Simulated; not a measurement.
# Co2S4H2, a composed functional: a self-consistent calculation at fixed positions

Program: an electronic-structure code (development build), plane waves with its own PAW datasets. The cell is a crystal's, with a point defect. It was generated, and needn't be a real material.

## Input

Lengths are in Å, energies in eV and positions fractional. Keys for the starting density, mixing and convergence are left out.

```yaml
crystal:
  lattice:
    - [1.73624, 3.067669, -0.047452]
    - [-1.813379, 3.112205, -0.122167]
    - [0.230426, -0.302021, 10.57678]
  atoms:
    - { symbol: Co, position: [0.004546, 0.966548, 0.006337] }
    - { symbol: Co, position: [0.967255, 0.040043, 0.509231] }
    - { symbol: S, position: [0.359011, 0.335222, 0.115342] }
    - { symbol: S, position: [0.643451, 0.685766, 0.596725] }
    - { symbol: H, position: [0.314515, 0.319454, 0.387283] }
    - { symbol: S, position: [0.671245, 0.645358, 0.89685] }
    - { symbol: H, position: [0.349805, 0.309841, 0.253192] }
    - { symbol: S, position: [0.655864, 0.691537, 0.749351] }
kpoints:
  mp_grid: { grid: [6, 6, 2], shift: [0.5, 0.5, 0.0] }
magnetization:
  spin_polarized: false
scf:
  occupations: { method: methfessel_paxton, width: 0.2921 }
  lower_state_search: "off"
hamiltonian:
  pseudopotentials: { kind: paw }
  xc: { exchange: { rpbe: 0.38, pbe: 0.62 }, correlation: lyp }
basis:
  ecutwfc: 420
```

## Result

- Free energy: -13895.3089 eV per cell, -1736.9136 eV per atom (its zero depends on the PAW datasets)
- Energy extrapolated to zero smearing: -13895.3011 eV per cell
- Valence electrons: 60
- k-points at the start of the run: 36
- Spin: not polarised

Electrons near each atom are the smooth valence density's integral over a sphere (radii in Å: Co 1.39, S 1.32, H 0.66). The spheres may overlap, only waves up to 11 Å⁻¹ are summed, and the values aren't ionic charges.

| Atom | Electrons |
|---|---|
| Co 1 | 16.94 |
| Co 2 | 16.64 |
| S 3 | 5.50 |
| S 4 | 6.48 |
| H 5 | 0.56 |
| S 6 | 6.47 |
| H 7 | 0.66 |
| S 8 | 7.30 |

Long-wave Fourier components of the smooth valence density, as the integral over the cell of the density times exp(-iG·r), in electrons:

| h k l | d, Å | Re | Im |
|---|---|---|---|
| 0 0 1 | 10.558 | 3.29 | 7.10 |
| 0 0 2 | 5.279 | 28.5 | -6.55 |
| 0 0 3 | 3.519 | -1.60 | 1.07 |
| 0 1 0 | 3.106 | 19.4 | 3.17 |
| 1 1 0 | 3.086 | 19.6 | -1.82 |
| 1 0 0 | 3.045 | 18.4 | 5.72 |
| 0 1 -1 | 3.033 | 6.32 | 5.27 |
| 1 1 -1 | 3.007 | -7.79 | 5.72 |
| 1 0 1 | 2.932 | -7.26 | -4.93 |
| 0 1 1 | 2.929 | -7.96 | 3.42 |
| 1 1 1 | 2.919 | 6.89 | 2.86 |
| 1 0 -1 | 2.919 | 6.53 | -2.50 |
| 0 1 -2 | 2.756 | 24.8 | 0.70 |
| 1 1 -2 | 2.730 | 22.7 | 4.09 |

This state isn't known to be the ground state. Spin polarisation was switched off, and a magnetic state may lie much lower.
